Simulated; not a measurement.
# V4Zr2, PBE: a self-consistent calculation at fixed positions

Program: an electronic-structure code (development build), plane waves with its own PAW datasets. The cell matches entry 1527368 of the Crystallography Open Database, at 1.000 times its volume per atom.

## Input

Lengths are in Å, energies in eV and positions fractional. Keys for the starting density, mixing and convergence are left out.

```yaml
crystal:
  lattice:
    - [0.0, 3.724859, 3.724859]
    - [3.724859, 0.0, 3.724859]
    - [3.724859, 3.724859, 0.0]
  atoms:
    - { symbol: V, position: [0.625, 0.625, 0.625] }
    - { symbol: V, position: [0.125, 0.625, 0.625] }
    - { symbol: V, position: [0.625, 0.625, 0.125] }
    - { symbol: V, position: [0.625, 0.125, 0.625] }
    - { symbol: Zr, position: [0.0, 0.0, 0.0] }
    - { symbol: Zr, position: [0.25, 0.25, 0.25] }
kpoints:
  mp_grid: { grid: [4, 4, 4], shift: [0.0, 0.0, 0.0] }
magnetization:
  spin_polarized: false
scf:
  occupations: { method: fermi_dirac }
  lower_state_search: "off"
hamiltonian:
  pseudopotentials: { kind: paw }
  xc: pbe
basis:
  ecutwfc: 420
```

## Result

- Free energy: -20017.2019 eV per cell, -3336.2003 eV per atom (its zero depends on the PAW datasets)
- Energy extrapolated to zero smearing: -20016.9888 eV per cell
- Valence electrons: 76
- k-points at the start of the run: 8
- Spin: not polarised

Electrons near each atom are the smooth valence density's integral over a sphere (radii in Å: V 1.40, Zr 1.40). The spheres may overlap, only waves up to 11 Å⁻¹ are summed, and the values aren't ionic charges.

| Atom | Electrons |
|---|---|
| V 1 | 12.33 |
| V 2 | 12.33 |
| V 3 | 12.33 |
| V 4 | 12.33 |
| Zr 5 | 10.05 |
| Zr 6 | 10.05 |

Long-wave Fourier components of the smooth valence density, as its integral over the cell times exp(-iG·r), in electrons:

| h k l | d, Å | Re | Im |
|---|---|---|---|
| 0 0 1 | 4.301 | -6.29 | 6.29 |
| 0 1 0 | 4.301 | -6.29 | 6.29 |
| 1 0 0 | 4.301 | -6.29 | 6.29 |
| 1 1 1 | 4.301 | -6.29 | -6.29 |
| 0 1 -1 | 2.634 | 10.0 | 0.00 |
| 1 0 -1 | 2.634 | 10.0 | 0.00 |
| 1 1 2 | 2.634 | 10.0 | 0.00 |
| 1 2 1 | 2.634 | 10.0 | 0.00 |
| 1 -1 0 | 2.634 | 10.0 | 0.00 |
| 2 1 1 | 2.634 | 10.0 | 0.00 |
| 0 1 2 | 2.246 | 13.0 | 13.0 |
| 0 2 1 | 2.246 | 13.0 | 13.0 |
| 1 0 2 | 2.246 | 13.0 | 13.0 |
| 1 1 -1 | 2.246 | 13.0 | -13.0 |

This state isn't known to be the ground state.
